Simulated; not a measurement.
# IrCa2N2, PBE: a self-consistent calculation at fixed positions

Program: an electronic-structure code (development build), plane waves with its own PAW datasets. The cell is a known structure type with other elements put in, at an estimated volume. It was generated, and needn't be a real material.

## Input

Lengths are in Å, energies in eV and positions fractional. Keys for the starting density, mixing and convergence are left out.

```yaml
crystal:
  lattice:
    - [0.0, 3.612394, 0.0]
    - [3.612394, 0.0, 0.0]
    - [1.806197, 1.806197, -6.166107]
  atoms:
    - { symbol: Ir, position: [0.0, 0.0, 0.0] }
    - { symbol: Ca, position: [0.34681, 0.34681, 0.30638] }
    - { symbol: Ca, position: [0.65319, 0.65319, 0.69362] }
    - { symbol: "N", position: [0.14331, 0.14331, 0.71338] }
    - { symbol: "N", position: [0.85669, 0.85669, 0.28662] }
kpoints:
  mp_grid: { grid: [5, 5, 3], shift: [0.0, 0.0, 0.0] }
magnetization:
  spin_polarized: false
scf:
  occupations: { method: tetrahedron }
  lower_state_search: "off"
hamiltonian:
  pseudopotentials: { kind: paw }
  xc: pbe
basis:
  ecutwfc: 420
```

## Result

- Free energy: -16339.9729 eV per cell, -3267.9946 eV per atom (its zero depends on the PAW datasets)
- Valence electrons: 47
- k-points at the start of the run: 24
- Spin: not polarised

Electrons near each atom are the smooth valence density's integral over a sphere (radii in Å: Ir 1.40, Ca 1.40, N 1.02). The spheres may overlap, only waves up to 11 Å⁻¹ are summed, and the values aren't ionic charges.

| Atom | Electrons |
|---|---|
| Ir 1 | 16.82 |
| Ca 2 | 8.56 |
| Ca 3 | 8.56 |
| N 4 | 5.03 |
| N 5 | 5.03 |

Long-wave Fourier components of the smooth valence density, as its integral over the cell times exp(-iG·r), in electrons:

| h k l | d, Å | Re | Im |
|---|---|---|---|
| 0 0 1 | 6.166 | 6.93 | 0.00 |
| 0 1 0 | 3.467 | 8.68 | 0.00 |
| 0 1 1 | 3.467 | 8.68 | 0.00 |
| 1 0 0 | 3.467 | 8.68 | 0.00 |
| 1 0 1 | 3.467 | 8.68 | 0.00 |
| 0 0 2 | 3.083 | -4.67 | 0.00 |
| 0 1 2 | 2.713 | 13.2 | 0.00 |
| 0 1 -1 | 2.713 | 13.2 | 0.00 |
| 1 0 2 | 2.713 | 13.2 | 0.00 |
| 1 0 -1 | 2.713 | 13.2 | 0.00 |
| 1 1 1 | 2.554 | 23.8 | 0.00 |
| 1 -1 0 | 2.554 | 23.8 | 0.00 |
| 1 1 0 | 2.360 | 2.89 | 0.00 |
| 1 1 2 | 2.360 | 2.89 | 0.00 |

This state isn't known to be the ground state.
